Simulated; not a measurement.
# Zn4Pd2O8, PBEsol: a self-consistent calculation at fixed positions

Program: an electronic-structure code (development build), plane waves with its own PAW datasets. The cell is strained, with displaced atoms. It was generated, and needn't be a real material.

## Input

Lengths are in Å, energies in eV and positions fractional. Keys for the starting density, mixing and convergence are left out.

```yaml
crystal:
  lattice:
    - [0.179778, 4.366577, 4.248293]
    - [4.307083, 0.223326, 4.204745]
    - [4.434816, 4.450763, 0.095593]
  atoms:
    - { symbol: Zn, position: [0.502958, 0.482806, 0.511662] }
    - { symbol: Zn, position: [0.994782, 0.547669, 0.470018] }
    - { symbol: Zn, position: [0.513257, 0.494278, 0.993687] }
    - { symbol: Zn, position: [0.500379, 0.989775, 0.494949] }
    - { symbol: Pd, position: [0.865394, 0.856172, 0.890275] }
    - { symbol: Pd, position: [0.08127, 0.121832, 0.147085] }
    - { symbol: O, position: [0.255418, 0.24743, 0.225154] }
    - { symbol: O, position: [0.280314, 0.763949, 0.717428] }
    - { symbol: O, position: [0.244589, 0.211432, 0.800623] }
    - { symbol: O, position: [0.688301, 0.257339, 0.775914] }
    - { symbol: O, position: [0.698043, 0.258561, 0.250577] }
    - { symbol: O, position: [0.711857, 0.781269, 0.788862] }
    - { symbol: O, position: [0.228355, 0.760327, 0.246805] }
    - { symbol: O, position: [0.733409, 0.759502, 0.251389] }
kpoints:
  mp_grid: { grid: [4, 4, 4], shift: [0.0, 0.0, 0.0] }
magnetization:
  spin_polarized: false
scf:
  occupations: { method: cold, width: 0.0252 }
  lower_state_search: "off"
hamiltonian:
  pseudopotentials: { kind: paw }
  xc: pbesol
basis:
  ecutwfc: 420
```

## Result

- Free energy: -31408.5549 eV per cell, -2243.4682 eV per atom (its zero depends on the PAW datasets)
- Energy extrapolated to zero smearing: -31408.5546 eV per cell
- Valence electrons: 132
- k-points at the start of the run: 36
- Spin: not polarised

Electrons near each atom are the smooth valence density's integral over a sphere (radii in Å: Zn 1.40, Pd 1.40, O 0.95). The spheres may overlap, only waves up to 11 Å⁻¹ are summed, and the values aren't ionic charges.

| Atom | Electrons |
|---|---|
| Zn 1 | 11.58 |
| Zn 2 | 11.48 |
| Zn 3 | 11.84 |
| Zn 4 | 11.93 |
| Pd 5 | 18.42 |
| Pd 6 | 18.78 |
| O 7 | 5.57 |
| O 8 | 5.64 |
| O 9 | 5.68 |
| O 10 | 5.64 |
| O 11 | 5.75 |
| O 12 | 5.76 |
| O 13 | 5.80 |
| O 14 | 5.74 |

Long-wave Fourier components of the smooth valence density, as its integral over the cell times exp(-iG·r), in electrons:

| h k l | d, Å | Re | Im |
|---|---|---|---|
| 1 1 1 | 5.097 | -0.71 | -2.17 |
| 0 0 1 | 4.946 | 3.93 | -3.99 |
| 1 0 0 | 4.824 | -3.55 | 4.43 |
| 0 1 0 | 4.758 | 2.99 | 3.50 |
| 1 0 1 | 4.287 | 2.32 | -4.01 |
| 0 1 1 | 4.273 | -1.52 | -3.36 |
| 1 1 0 | 4.177 | 1.37 | 3.02 |
| 1 1 2 | 3.140 | -24.1 | -6.80 |
| 2 1 1 | 3.041 | -21.8 | -8.84 |
| 1 2 1 | 3.003 | -22.1 | -0.41 |
| 1 0 -1 | 2.971 | 21.2 | 11.1 |
| 0 1 -1 | 2.945 | 21.4 | -2.61 |
| 1 -1 0 | 2.924 | 22.4 | -4.46 |
| 2 1 2 | 2.657 | -28.5 | -0.86 |

This state isn't known to be the ground state.
